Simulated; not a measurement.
# Si2Ir2Lu, a composed functional: a self-consistent calculation at fixed positions

Program: an electronic-structure code (development build), plane waves with its own PAW datasets. The cell is a known structure type with other elements put in, then strained and with its atoms displaced. It was generated, and needn't be a real material.

## Input

Lengths are in Å, energies in eV and positions fractional. Keys for the starting density, mixing and convergence are left out.

```yaml
crystal:
  lattice:
    - [0.067087, 4.037464, 0.106934]
    - [3.853481, 0.067087, -0.074897]
    - [2.05134, 1.922271, -4.988248]
  atoms:
    - { symbol: Si, position: [0.375678, 0.408375, 0.25818] }
    - { symbol: Si, position: [0.631118, 0.627961, 0.780444] }
    - { symbol: Ir, position: [0.757588, 0.242405, 0.498181] }
    - { symbol: Ir, position: [0.248611, 0.777351, 0.498189] }
    - { symbol: Lu, position: [0.00438, 0.003242, 0.00487] }
kpoints:
  mp_grid: { grid: [5, 5, 4], shift: [0.0, 0.0, 0.5] }
magnetization:
  spin_polarized: false
scf:
  occupations: { method: fermi_dirac }
  lower_state_search: "off"
hamiltonian:
  pseudopotentials: { kind: paw }
  xc: { exchange: { rpw86: 0.73, pbe: 0.27 }, correlation: pbe }
basis:
  ecutwfc: 420
```

## Result

- Free energy: -40059.3659 eV per cell, -8011.8732 eV per atom (its zero depends on the PAW datasets)
- Energy extrapolated to zero smearing: -40059.3428 eV per cell
- Valence electrons: 67
- k-points at the start of the run: 50
- Spin: not polarised

Electrons near each atom are the smooth valence density's integral over a sphere (radii in Å: Si 1.40, Ir 1.40, Lu 1.40). The spheres may overlap, only waves up to 11 Å⁻¹ are summed, and the values aren't ionic charges.

| Atom | Electrons |
|---|---|
| Si 1 | 4.52 |
| Si 2 | 4.13 |
| Ir 3 | 16.46 |
| Ir 4 | 16.46 |
| Lu 5 | 22.93 |

Long-wave Fourier components of the smooth valence density, as its integral over the cell times exp(-iG·r), in electrons:

| h k l | d, Å | Re | Im |
|---|---|---|---|
| 0 0 1 | 4.996 | -6.07 | -1.04 |
| 1 0 0 | 3.810 | 17.5 | -0.49 |
| 1 0 1 | 3.671 | 15.7 | -0.72 |
| 0 1 1 | 3.640 | 14.1 | -0.27 |
| 0 1 0 | 3.546 | 18.8 | -0.25 |
| 1 1 1 | 2.835 | -0.41 | -0.50 |
| 1 -1 0 | 2.736 | -0.10 | -0.72 |
| 1 0 -1 | 2.638 | 16.4 | 0.15 |
| 0 1 2 | 2.569 | 18.1 | -1.64 |
| 1 0 2 | 2.503 | 16.3 | -1.52 |
| 0 0 2 | 2.498 | 30.1 | -0.25 |
| 1 1 0 | 2.475 | 31.0 | -2.00 |
| 0 1 -1 | 2.472 | 13.9 | 0.28 |
| 1 -1 -1 | 2.467 | 30.7 | 0.83 |

This state isn't known to be the ground state.
